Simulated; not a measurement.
# La4Ni2O8, PBE: a self-consistent calculation at fixed positions

Program: an electronic-structure code (development build), plane waves with its own PAW datasets. The cell is strained, with displaced atoms. It was generated, and needn't be a real material.

## Input

Lengths are in Å, energies in eV and positions fractional. Keys for the starting density, mixing and convergence are left out.

```yaml
crystal:
  lattice:
    - [-5.440101, 0.003722, -0.008945]
    - [0.003787, -5.549696, -0.005371]
    - [2.730315, 0.004197, 6.243432]
  atoms:
    - { symbol: La, position: [0.369435, 0.964443, 0.726569] }
    - { symbol: La, position: [0.839172, 0.502492, 0.709779] }
    - { symbol: La, position: [0.655013, 0.996064, 0.284659] }
    - { symbol: La, position: [0.17851, 0.50207, 0.2936] }
    - { symbol: Ni, position: [0.99461, 0.015154, 0.998426] }
    - { symbol: Ni, position: [0.514965, 0.499372, 0.995559] }
    - { symbol: O, position: [0.786385, 0.707392, 0.973486] }
    - { symbol: O, position: [0.802057, 0.2375, 0.036826] }
    - { symbol: O, position: [0.293983, 0.280367, 0.036299] }
    - { symbol: O, position: [0.218132, 0.750865, 0.979292] }
    - { symbol: O, position: [0.203141, 0.951293, 0.376585] }
    - { symbol: O, position: [0.686107, 0.543621, 0.372716] }
    - { symbol: O, position: [0.806412, 0.065219, 0.630719] }
    - { symbol: O, position: [0.300267, 0.456744, 0.628002] }
kpoints:
  mp_grid: { grid: [4, 3, 3], shift: [0.5, 0.5, 0.5] }
magnetization:
  spin_polarized: false
scf:
  occupations: { method: methfessel_paxton, width: 0.2426 }
  lower_state_search: "off"
hamiltonian:
  pseudopotentials: { kind: paw }
  xc: pbe
total_charge: 1
basis:
  ecutwfc: 420
```

## Result

- Free energy: -41246.0982 eV per cell, -2946.1499 eV per atom (its zero depends on the PAW datasets)
- Energy extrapolated to zero smearing: -41246.0936 eV per cell
- Valence electrons: 127
- k-points at the start of the run: 18
- Spin: not polarised

Electrons near each atom are the smooth valence density's integral over a sphere (radii in Å: La 1.40, Ni 1.38, O 0.95). The spheres may overlap, only waves up to 11 Å⁻¹ are summed, and the values aren't ionic charges.

| Atom | Electrons |
|---|---|
| La 1 | 8.24 |
| La 2 | 8.41 |
| La 3 | 8.24 |
| La 4 | 8.35 |
| Ni 5 | 18.31 |
| Ni 6 | 18.05 |
| O 7 | 5.70 |
| O 8 | 5.76 |
| O 9 | 5.69 |
| O 10 | 5.66 |
| O 11 | 5.62 |
| O 12 | 5.65 |
| O 13 | 5.62 |
| O 14 | 5.63 |

Long-wave Fourier components of the smooth valence density, as its integral over the cell times exp(-iG·r), in electrons:

| h k l | d, Å | Re | Im |
|---|---|---|---|
| 0 0 1 | 6.239 | 32.3 | 0.06 |
| 0 1 0 | 5.550 | -2.74 | -0.09 |
| 1 0 -1 | 4.993 | 4.17 | 1.52 |
| 1 0 0 | 4.981 | 0.33 | 1.92 |
| 0 1 -1 | 4.151 | -0.42 | -0.91 |
| 0 1 1 | 4.143 | -1.15 | -1.88 |
| 1 -1 -1 | 3.713 | 23.1 | -0.27 |
| 1 1 -1 | 3.711 | 21.3 | -0.67 |
| 1 -1 0 | 3.711 | 21.8 | 0.61 |
| 1 1 0 | 3.703 | 25.5 | -0.83 |
| 1 0 -2 | 3.309 | 2.47 | 2.10 |
| 1 0 1 | 3.299 | 1.25 | 2.15 |
| 0 0 2 | 3.119 | 28.5 | 0.41 |
| 1 1 -2 | 2.843 | 22.7 | -0.84 |

This state isn't known to be the ground state.
